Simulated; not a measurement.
# Ir2O6, PBE0: a self-consistent calculation at fixed positions

Program: an electronic-structure code (development build), plane waves with its own PAW datasets. The cell is a known structure type with other elements put in, at an estimated volume. It was generated, and needn't be a real material.

## Input

Lengths are in Å, energies in eV and positions fractional. Keys for the starting density, mixing and convergence are left out.

```yaml
crystal:
  lattice:
    - [4.202066, 0.0, 0.0]
    - [0.0, 4.202066, 0.0]
    - [0.0, 0.0, 4.202066]
  atoms:
    - { symbol: Ir, position: [0.0, 0.0, 0.0] }
    - { symbol: Ir, position: [0.5, 0.5, 0.5] }
    - { symbol: O, position: [0.25, 0.0, 0.5] }
    - { symbol: O, position: [0.5, 0.75, 0.0] }
    - { symbol: O, position: [0.75, 0.0, 0.5] }
    - { symbol: O, position: [0.5, 0.25, 0.0] }
    - { symbol: O, position: [0.0, 0.5, 0.75] }
    - { symbol: O, position: [0.0, 0.5, 0.25] }
kpoints:
  mp_grid: { grid: [3, 3, 3], shift: [0, 0, 0] }
magnetization:
  spin_polarized: false
scf:
  occupations: { method: gaussian, width: 0.2728 }
hamiltonian:
  pseudopotentials: { kind: paw }
  xc: pbe0
total_charge: 1
basis:
  ecutwfc: 420
```

## Result

The hybrid ran on the mesh above. Its free energy and density were then corrected to a 4×4×4 mesh, by adding the change that a PBE run showed between the two meshes.

- Free energy: -27257.7139 eV per cell, -3407.2142 eV per atom (its zero depends on the PAW datasets)
- Valence electrons: 69
- k-points at the start of the run: 4
- Spin: not polarised

Electrons near each atom are the smooth valence density's integral over a sphere (radii in Å: Ir 1.40, O 0.95). The spheres may overlap, only waves up to 11 Å⁻¹ are summed, and the values aren't ionic charges.

| Atom | Electrons |
|---|---|
| Ir 1 | 15.16 |
| Ir 2 | 15.16 |
| O 3 | 5.35 |
| O 4 | 5.35 |
| O 5 | 5.35 |
| O 6 | 5.35 |
| O 7 | 5.35 |
| O 8 | 5.35 |

Long-wave Fourier components of the smooth valence density, as its integral over the cell times exp(-iG·r), in electrons:

| h k l | d, Å | Re | Im |
|---|---|---|---|
| 0 1 1 | 2.971 | 10.6 | 0.00 |
| 0 1 -1 | 2.971 | 10.6 | 0.00 |
| 1 0 1 | 2.971 | 10.6 | 0.00 |
| 1 0 -1 | 2.971 | 10.6 | 0.00 |
| 1 1 0 | 2.971 | 10.6 | 0.00 |
| 1 -1 0 | 2.971 | 10.6 | 0.00 |
| 0 0 2 | 2.101 | 18.2 | 0.00 |
| 0 2 0 | 2.101 | 18.2 | 0.00 |
| 2 0 0 | 2.101 | 18.2 | 0.00 |
| 0 1 2 | 1.879 | 10.6 | 0.00 |
| 0 1 -2 | 1.879 | 10.6 | 0.00 |
| 0 2 1 | 1.879 | -10.6 | 0.00 |
| 0 2 -1 | 1.879 | -10.6 | 0.00 |
| 1 0 2 | 1.879 | -10.6 | 0.00 |

This state isn't known to be the ground state.
